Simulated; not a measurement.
# Na2O2Hg, a composed functional: a self-consistent calculation at fixed positions

Program: an electronic-structure code (development build), plane waves with its own PAW datasets. The cell is a known structure type with other elements put in, at an estimated volume, with no exact symmetry. It was generated, and needn't be a real material.

## Input

Lengths are in Å, energies in eV and positions fractional. Keys for the starting density, mixing and convergence are left out.

```yaml
crystal:
  lattice:
    - [-0.03368564, 3.54277995, -0.01317657]
    - [3.34132942, -0.03368564, -0.03541022]
    - [1.72281574, 1.78022143, -6.60283257]
  atoms:
    - { symbol: Na, position: [0.321511, 0.316608, 0.350378] }
    - { symbol: Na, position: [0.670914, 0.691657, 0.644649] }
    - { symbol: O, position: [0.136405, 0.163113, 0.707042] }
    - { symbol: O, position: [0.866016, 0.887394, 0.292907] }
    - { symbol: Hg, position: [0.002096, 0.007861, 0.00831] }
kpoints:
  mp_grid: { grid: [5, 6, 3], shift: [0.5, 0.5, 0.0] }
magnetization:
  spin_polarized: false
scf:
  occupations: { method: fermi_dirac, width: 0.0116 }
  lower_state_search: "off"
hamiltonian:
  pseudopotentials: { kind: paw }
  xc: { exchange: { slater: 0.4, b88: 0.6 }, correlation: lda }
basis:
  ecutwfc: 420
```

## Result

- Free energy: -17888.7577 eV per cell, -3577.7515 eV per atom (its zero depends on the PAW datasets)
- Energy extrapolated to zero smearing: -17888.7577 eV per cell
- Valence electrons: 50
- k-points at the start of the run: 45
- Spin: not polarised

Electrons near each atom are the smooth valence density's integral over a sphere (radii in Å: Na 1.40, O 0.95, Hg 1.40). The spheres may overlap, only waves up to 11 Å⁻¹ are summed, and the values aren't ionic charges.

| Atom | Electrons |
|---|---|
| Na 1 | 8.39 |
| Na 2 | 8.38 |
| O 3 | 5.62 |
| O 4 | 5.70 |
| Hg 5 | 19.03 |

Long-wave Fourier components of the smooth valence density, as the integral over the cell of the density times exp(-iG·r), in electrons:

| h k l | d, Å | Re | Im |
|---|---|---|---|
| 0 0 1 | 6.577 | 4.75 | -1.05 |
| 1 0 1 | 3.427 | 13.0 | -1.18 |
| 1 0 0 | 3.413 | 13.8 | -0.38 |
| 0 0 2 | 3.289 | 1.13 | -1.52 |
| 0 1 1 | 3.254 | 11.5 | -2.12 |
| 0 1 0 | 3.221 | 14.0 | -1.48 |
| 1 0 2 | 2.766 | 16.0 | -0.61 |
| 1 0 -1 | 2.745 | 16.5 | 0.61 |
| 0 1 2 | 2.685 | 16.0 | -0.40 |
| 0 1 -1 | 2.630 | 15.9 | 0.71 |
| 1 -1 0 | 2.454 | 29.8 | 2.11 |
| 1 1 1 | 2.407 | 29.1 | -2.20 |
| 1 -1 -1 | 2.307 | 1.33 | 0.37 |
| 1 -1 1 | 2.292 | -0.39 | -0.98 |

This state isn't known to be the ground state.
